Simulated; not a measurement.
# Al2HgS4, a composed functional: a self-consistent calculation at fixed positions

Program: an electronic-structure code (development build), plane waves with its own PAW datasets. The cell is strained, with displaced atoms. It was generated, and needn't be a real material.

## Input

Lengths are in Å, energies in eV and positions fractional. Keys for the starting density, mixing and convergence are left out.

```yaml
crystal:
  lattice:
    - [0.318201, 5.425572, -0.107017]
    - [5.648997, 0.318201, 0.172553]
    - [2.822303, 2.971922, -5.053136]
  atoms:
    - { symbol: Al, position: [0.489643, 0.488081, 0.981348] }
    - { symbol: Hg, position: [0.007887, 0.980218, 0.992912] }
    - { symbol: Al, position: [0.711537, 0.231001, 0.519516] }
    - { symbol: S, position: [0.398191, 0.464818, 0.726323] }
    - { symbol: S, position: [0.599959, 0.130391, 0.290749] }
    - { symbol: S, position: [0.885787, 0.840515, 0.730083] }
    - { symbol: S, position: [0.145747, 0.612827, 0.252158] }
kpoints:
  mp_grid: { grid: [4, 4, 4], shift: [0.5, 0.5, 0.0] }
magnetization:
  spin_polarized: false
scf:
  occupations: { method: fermi_dirac }
  lower_state_search: "off"
hamiltonian:
  pseudopotentials: { kind: paw }
  xc: { exchange: slater, correlation: lyp }
basis:
  ecutwfc: 420
```

## Result

- Free energy: -17833.9497 eV per cell, -2547.7071 eV per atom (its zero depends on the PAW datasets)
- Energy extrapolated to zero smearing: -17833.9496 eV per cell
- Valence electrons: 50
- k-points at the start of the run: 32
- Spin: not polarised

Electrons near each atom are the smooth valence density's integral over a sphere (radii in Å: Al 1.40, Hg 1.40, S 1.32). The spheres may overlap, only waves up to 11 Å⁻¹ are summed, and the values aren't ionic charges.

| Atom | Electrons |
|---|---|
| Al 1 | 2.73 |
| Hg 2 | 18.65 |
| Al 3 | 2.27 |
| S 4 | 5.44 |
| S 5 | 5.40 |
| S 6 | 5.25 |
| S 7 | 5.41 |

Long-wave Fourier components of the smooth valence density, as its integral over the cell times exp(-iG·r), in electrons:

| h k l | d, Å | Re | Im |
|---|---|---|---|
| 0 0 1 | 5.075 | 14.2 | 1.13 |
| 0 1 0 | 5.054 | 12.7 | 2.92 |
| 1 0 1 | 4.855 | 14.8 | -1.85 |
| 0 1 1 | 4.780 | 11.3 | 2.89 |
| 1 0 0 | 4.678 | 13.3 | -0.22 |
| 1 1 1 | 4.138 | 15.8 | 2.07 |
| 1 -1 0 | 3.681 | 13.9 | -2.04 |
| 1 1 0 | 3.229 | 15.6 | 12.3 |
| 1 1 2 | 3.185 | 12.5 | -8.43 |
| 1 -1 1 | 3.090 | 13.5 | 9.07 |
| 0 1 -1 | 2.986 | 13.2 | 2.52 |
| 1 0 2 | 2.926 | 11.5 | 0.29 |
| 1 -1 -1 | 2.881 | 12.8 | -11.7 |
| 0 1 2 | 2.817 | 13.7 | 1.92 |

This state isn't known to be the ground state.
